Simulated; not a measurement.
# CdBa2, PBEsol: a self-consistent calculation at fixed positions

Program: an electronic-structure code (development build), plane waves with its own PAW datasets. The cell matches entry 1542138 of the Crystallography Open Database, at 1.012 times its volume per atom.

## Input

Lengths are in Å, energies in eV and positions fractional. Keys for the starting density, mixing and convergence are left out.

```yaml
crystal:
  lattice:
    - [-2.14446089, 2.14446089, 7.63010429]
    - [2.14446089, -2.14446089, 7.63010429]
    - [2.14446089, 2.14446089, -7.63010429]
  atoms:
    - { symbol: Cd, position: [0.0, 0.0, 0.0] }
    - { symbol: Ba, position: [0.37, 0.37, 0.0] }
    - { symbol: Ba, position: [0.63, 0.63, 0.0] }
kpoints:
  mp_grid: { grid: [4, 4, 6], shift: [0.5, 0.5, 0.5] }
magnetization:
  spin_polarized: false
scf:
  occupations: { method: fermi_dirac }
  lower_state_search: "off"
hamiltonian:
  pseudopotentials: { kind: paw }
  xc: pbesol
basis:
  ecutwfc: 420
```

## Result

- Free energy: -19909.9911 eV per cell, -6636.6637 eV per atom (its zero depends on the PAW datasets)
- Energy extrapolated to zero smearing: -19909.9437 eV per cell
- Valence electrons: 40
- k-points at the start of the run: 30
- Spin: not polarised

Electrons near each atom are the smooth valence density's integral over a sphere (radii in Å: Cd 1.40, Ba 1.40). The spheres may overlap, only waves up to 11 Å⁻¹ are summed, and the values aren't ionic charges.

| Atom | Electrons |
|---|---|
| Cd 1 | 18.71 |
| Ba 2 | 7.34 |
| Ba 3 | 7.34 |

Long-wave Fourier components of the smooth valence density, as its integral over the cell times exp(-iG·r), in electrons:

| h k l | d, Å | Re | Im |
|---|---|---|---|
| 1 1 -1 | 7.630 | 17.7 | 0.00 |
| 1 0 -1 | 4.129 | 8.75 | 0.00 |
| 0 1 0 | 4.129 | 8.76 | 0.00 |
| 0 1 -1 | 4.129 | 8.75 | 0.00 |
| 1 0 0 | 4.129 | 8.76 | 0.00 |
| 2 2 -2 | 3.815 | 5.82 | 0.00 |
| 2 1 -2 | 3.279 | 20.2 | 0.00 |
| 1 2 -2 | 3.279 | 20.2 | 0.00 |
| 1 2 -1 | 3.279 | 20.2 | 0.00 |
| 2 1 -1 | 3.279 | 20.2 | 0.00 |
| 0 0 1 | 3.033 | 20.5 | 0.00 |
| 1 -1 0 | 3.033 | 20.5 | 0.00 |
| 0 2 -1 | 2.818 | 12.3 | 0.00 |
| 1 1 -2 | 2.818 | 12.3 | 0.00 |

This state isn't known to be the ground state.
